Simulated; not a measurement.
# BaSi2, PBE: a self-consistent calculation at fixed positions

Program: an electronic-structure code (development build), plane waves with its own PAW datasets. The cell is a crystal's, with a point defect. It was generated, and needn't be a real material.

## Input

Lengths are in Å, energies in eV and positions fractional. Keys for the starting density, mixing and convergence are left out.

```yaml
crystal:
  lattice:
    - [4.323085, -0.002675, 0.027116]
    - [-2.163859, 3.726235, -0.040174]
    - [0.033223, -0.037655, 5.327537]
  atoms:
    - { symbol: Ba, position: [0.065973, 0.037695, 0.992444] }
    - { symbol: Si, position: [0.387393, 0.677661, 0.450839] }
    - { symbol: Si, position: [0.64423, 0.372636, 0.551003] }
kpoints:
  mp_grid: { grid: [5, 5, 4], shift: [0.0, 0.0, 0.0] }
magnetization:
  spin_polarized: false
scf:
  occupations: { method: fermi_dirac }
  lower_state_search: "off"
hamiltonian:
  pseudopotentials: { kind: paw }
  xc: pbe
basis:
  ecutwfc: 420
```

## Result

- Free energy: -7221.6615 eV per cell, -2407.2205 eV per atom (its zero depends on the PAW datasets)
- Energy extrapolated to zero smearing: -7221.6372 eV per cell
- Valence electrons: 18
- k-points at the start of the run: 51
- Spin: not polarised

Electrons near each atom are the smooth valence density's integral over a sphere (radii in Å: Ba 1.40, Si 1.40). The spheres may overlap, only waves up to 11 Å⁻¹ are summed, and the values aren't ionic charges.

| Atom | Electrons |
|---|---|
| Ba 1 | 7.38 |
| Si 2 | 3.26 |
| Si 3 | 3.28 |

Long-wave Fourier components of the smooth valence density, as its integral over the cell times exp(-iG·r), in electrons:

| h k l | d, Å | Re | Im |
|---|---|---|---|
| 0 0 1 | 5.327 | 1.58 | 0.35 |
| 1 -1 0 | 3.741 | 4.06 | -0.89 |
| 1 0 0 | 3.737 | 1.90 | -1.68 |
| 0 1 0 | 3.725 | 2.57 | -0.79 |
| 1 -1 1 | 3.087 | 4.67 | -0.41 |
| 0 1 -1 | 3.073 | 4.03 | -1.08 |
| 1 0 1 | 3.065 | 4.23 | -1.37 |
| 1 0 -1 | 3.054 | 5.18 | -1.75 |
| 1 -1 -1 | 3.036 | 3.00 | -0.79 |
| 0 1 1 | 3.032 | 5.21 | -0.95 |
| 0 0 2 | 2.663 | 3.51 | 0.23 |
| 1 -1 2 | 2.188 | 1.39 | -0.13 |
| 0 1 -2 | 2.181 | 1.41 | -0.48 |
| 1 0 2 | 2.173 | 1.34 | -0.46 |

This state isn't known to be the ground state.
